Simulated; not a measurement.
# Cl2, PBE0: a self-consistent calculation at fixed positions

Program: an electronic-structure code (development build), plane waves with its own PAW datasets. The cell is a known structure type with other elements put in, then strained and with its atoms displaced. It was generated, and needn't be a real material.

## Input

Lengths are in Å, energies in eV and positions fractional. Keys for the starting density, mixing and convergence are left out.

```yaml
crystal:
  lattice:
    - [3.104467, -0.033446, 0.009377]
    - [1.523263, 2.614164, -0.038754]
    - [0.017683, -0.0946, 5.846711]
  atoms:
    - { symbol: Cl, position: [0.658985, 0.496992, 0.232879] }
    - { symbol: Cl, position: [0.236083, 0.43133, 0.761445] }
kpoints:
  mp_grid: { grid: [5, 5, 2], shift: [0, 0, 0] }
magnetization:
  spin_polarized: false
scf:
  occupations: { method: fermi_dirac, width: 0.0278 }
hamiltonian:
  pseudopotentials: { kind: paw }
  xc: pbe0
basis:
  ecutwfc: 420
```

## Result

The hybrid ran on the mesh above. Its free energy and density were then corrected to a 7×7×3 mesh, by adding the change that a PBE run showed between the two meshes.

- Free energy: -2157.7336 eV per cell, -1078.8668 eV per atom (its zero depends on the PAW datasets)
- Valence electrons: 14
- k-points at the start of the run: 26
- Spin: not polarised

Electrons near each atom are the smooth valence density's integral over a sphere (radii in Å: Cl 1.28). The spheres may overlap, only waves up to 11 Å⁻¹ are summed, and the values aren't ionic charges.

| Atom | Electrons |
|---|---|
| Cl 1 | 5.84 |
| Cl 2 | 5.84 |

Long-wave Fourier components of the smooth valence density, as its integral over the cell times exp(-iG·r), in electrons:

| h k l | d, Å | Re | Im |
|---|---|---|---|
| 0 0 1 | 5.844 | 1.02 | 0.02 |
| 0 0 2 | 2.922 | -6.23 | -0.22 |
| 1 0 0 | 2.699 | -1.30 | -0.44 |
| 1 1 0 | 2.648 | 0.17 | 0.11 |
| 0 1 0 | 2.629 | -5.26 | -1.20 |
| 1 0 1 | 2.470 | 4.27 | 1.55 |
| 1 0 -1 | 2.430 | -4.34 | -1.40 |
| 0 1 -1 | 2.428 | -1.33 | -0.28 |
| 1 1 -1 | 2.423 | 4.00 | 2.38 |
| 1 1 1 | 2.401 | -3.82 | -2.46 |
| 0 1 1 | 2.369 | 0.49 | 0.12 |
| 1 0 2 | 2.004 | 1.02 | 0.39 |
| 0 1 -2 | 1.987 | 2.37 | 0.46 |
| 1 1 -2 | 1.974 | 0.32 | 0.18 |

This state isn't known to be the ground state.
